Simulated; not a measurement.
# NiSb, a composed functional: a self-consistent calculation at fixed positions

Program: an electronic-structure code (development build), plane waves with its own PAW datasets. The cell is a known structure type with other elements put in, then strained and with its atoms displaced. It was generated, and needn't be a real material.

## Input

Lengths are in Å, energies in eV and positions fractional. Keys for the starting density, mixing and convergence are left out.

```yaml
crystal:
  lattice:
    - [3.085713, -0.057174, -0.049286]
    - [-0.057174, 2.788334, 0.034881]
    - [-0.051845, 0.036692, 3.199657]
  atoms:
    - { symbol: Ni, position: [0.68478, 0.433928, 0.353068] }
    - { symbol: Sb, position: [0.990243, 0.983834, 0.95406] }
kpoints:
  mp_grid: { grid: [6, 6, 6], shift: [0.0, 0.0, 0.5] }
magnetization:
  spin_polarized: false
scf:
  occupations: { method: gaussian, width: 0.0227 }
  lower_state_search: "off"
hamiltonian:
  pseudopotentials: { kind: paw }
  xc: { exchange: r2scan, correlation: pbe }
basis:
  ecutwfc: 500
```

## Result

- Free energy: -12340.6779 eV per cell, -6170.3389 eV per atom (its zero depends on the PAW datasets)
- Energy extrapolated to zero smearing: -12340.6777 eV per cell
- Valence electrons: 33
- k-points at the start of the run: 108
- Spin: not polarised

Electrons near each atom are the smooth valence density's integral over a sphere (radii in Å: Ni 1.38, Sb 1.40). The spheres may overlap, only waves up to 11 Å⁻¹ are summed, and the values aren't ionic charges.

| Atom | Electrons |
|---|---|
| Ni 1 | 18.69 |
| Sb 2 | 13.95 |

Long-wave Fourier components of the smooth valence density, as its integral over the cell times exp(-iG·r), in electrons:

| h k l | d, Å | Re | Im |
|---|---|---|---|
| 0 0 1 | 3.198 | 0.48 | -8.63 |
| 1 0 0 | 3.083 | 3.61 | 13.3 |
| 0 1 0 | 2.786 | -3.78 | -4.50 |
| 1 0 -1 | 2.255 | 0.73 | -11.6 |
| 1 0 1 | 2.185 | 17.1 | -0.46 |
| 0 1 1 | 2.125 | 8.31 | 13.2 |
| 1 -1 0 | 2.108 | 6.08 | -11.3 |
| 0 1 -1 | 2.077 | 15.5 | -6.46 |
| 1 1 0 | 2.029 | 13.7 | -6.32 |
| 1 -1 -1 | 1.792 | 12.4 | 3.99 |
| 1 -1 1 | 1.729 | -2.60 | 6.78 |
| 1 1 -1 | 1.716 | 5.66 | 8.46 |
| 1 1 1 | 1.710 | -4.67 | 0.48 |
| 0 0 2 | 1.599 | 1.30 | 10.5 |

This state isn't known to be the ground state.
